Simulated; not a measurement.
# GaRh2Hf, PBE: a self-consistent calculation at fixed positions

Program: an electronic-structure code (development build), plane waves with its own PAW datasets. The cell is a known structure type with other elements put in, then strained and with its atoms displaced. It was generated, and needn't be a real material.

## Input

Lengths are in Å, energies in eV and positions fractional. Keys for the starting density, mixing and convergence are left out.

```yaml
crystal:
  lattice:
    - [-0.003892, 3.057063, 3.012518]
    - [3.003042, 0.04192, 2.966706]
    - [3.092105, 3.100314, -0.047143]
  atoms:
    - { symbol: Ga, position: [0.996391, 0.004676, 0.997077] }
    - { symbol: Rh, position: [0.209916, 0.23057, 0.283144] }
    - { symbol: Rh, position: [0.779745, 0.734936, 0.737859] }
    - { symbol: Hf, position: [0.493608, 0.529803, 0.489859] }
kpoints:
  mp_grid: { grid: [5, 5, 5], shift: [0.0, 0.0, 0.5] }
magnetization:
  spin_polarized: false
scf:
  occupations: { method: fermi_dirac }
  lower_state_search: "off"
hamiltonian:
  pseudopotentials: { kind: paw }
  xc: pbe
basis:
  ecutwfc: 420
```

## Result

- Free energy: -32312.6111 eV per cell, -8078.1528 eV per atom (its zero depends on the PAW datasets)
- Energy extrapolated to zero smearing: -32312.5695 eV per cell
- Valence electrons: 73
- k-points at the start of the run: 63
- Spin: not polarised

Electrons near each atom are the smooth valence density's integral over a sphere (radii in Å: Ga 1.40, Rh 1.40, Hf 1.40). The spheres may overlap, only waves up to 11 Å⁻¹ are summed, and the values aren't ionic charges.

| Atom | Electrons |
|---|---|
| Ga 1 | 12.55 |
| Rh 2 | 16.76 |
| Rh 3 | 16.72 |
| Hf 4 | 24.54 |

Long-wave Fourier components of the smooth valence density, as its integral over the cell times exp(-iG·r), in electrons:

| h k l | d, Å | Re | Im |
|---|---|---|---|
| 0 0 1 | 3.579 | -12.8 | -0.82 |
| 1 0 0 | 3.513 | -3.98 | -0.37 |
| 1 1 1 | 3.505 | -11.4 | 1.55 |
| 0 1 0 | 3.442 | -8.51 | 3.28 |
| 1 0 1 | 3.057 | 4.97 | 2.96 |
| 0 1 1 | 3.048 | 5.06 | -3.21 |
| 1 1 0 | 3.012 | 5.63 | -5.61 |
| 1 1 2 | 2.189 | 36.0 | 0.09 |
| 1 0 -1 | 2.176 | 34.7 | 1.11 |
| 2 1 1 | 2.146 | 34.4 | 1.19 |
| 0 1 -1 | 2.145 | 34.4 | -1.06 |
| 1 -1 0 | 2.129 | 34.1 | 2.21 |
| 1 2 1 | 2.110 | 33.8 | -0.94 |
| 0 1 2 | 1.866 | -1.38 | 0.67 |

This state isn't known to be the ground state.
